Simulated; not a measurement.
# TbZn, a composed functional: a self-consistent calculation at fixed positions

Program: an electronic-structure code (development build), plane waves with its own PAW datasets. The cell is a known structure type with other elements put in, at an estimated volume. It was generated, and needn't be a real material.

## Input

Lengths are in Å, energies in eV and positions fractional. Keys for the starting density, mixing and convergence are left out.

```yaml
crystal:
  lattice:
    - [3.561265, 0.0, 0.0]
    - [0.0, 3.561265, 0.0]
    - [0.0, 0.0, 3.561265]
  atoms:
    - { symbol: Tb, position: [0.0, 0.0, 0.0] }
    - { symbol: Zn, position: [0.5, 0.5, 0.5] }
kpoints:
  mp_grid: { grid: [5, 5, 5], shift: [0.0, 0.0, 0.0] }
magnetization:
  spin_polarized: false
scf:
  occupations: { method: fermi_dirac }
  lower_state_search: standard
hamiltonian:
  pseudopotentials: { kind: paw }
  xc: { exchange: r2scan, correlation: pbe }
basis:
  ecutwfc: 500
```

## Result

- Free energy: -13275.8163 eV per cell, -6637.9082 eV per atom (its zero depends on the PAW datasets)
- Energy extrapolated to zero smearing: -13275.7593 eV per cell
- Valence electrons: 31
- k-points at the start of the run: 63 (the crystal's symmetry wasn't imposed)
- Spin: not polarised

Electrons near each atom are the smooth valence density's integral over a sphere (radii in Å: Tb 1.40, Zn 1.40). The spheres may overlap, only waves up to 11 Å⁻¹ are summed, and the values aren't ionic charges.

| Atom | Electrons |
|---|---|
| Tb 1 | 16.84 |
| Zn 2 | 11.28 |

Long-wave Fourier components of the smooth valence density, as its integral over the cell times exp(-iG·r), in electrons:

| h k l | d, Å | Re | Im |
|---|---|---|---|
| 0 0 1 | 3.561 | 3.73 | 0.00 |
| 0 1 0 | 3.561 | 3.73 | 0.00 |
| 1 0 0 | 3.561 | 3.73 | 0.00 |
| 0 1 1 | 2.518 | 17.5 | 0.00 |
| 0 1 -1 | 2.518 | 17.5 | 0.00 |
| 1 0 1 | 2.518 | 17.5 | 0.00 |
| 1 0 -1 | 2.518 | 17.5 | 0.00 |
| 1 1 0 | 2.518 | 17.5 | 0.00 |
| 1 -1 0 | 2.518 | 17.5 | 0.00 |
| 1 1 1 | 2.056 | 1.63 | 0.00 |
| 1 1 -1 | 2.056 | 1.63 | 0.00 |
| 1 -1 1 | 2.056 | 1.63 | 0.00 |
| 1 -1 -1 | 2.056 | 1.63 | 0.00 |
| 0 0 2 | 1.781 | 12.2 | 0.00 |

This state isn't known to be the ground state.
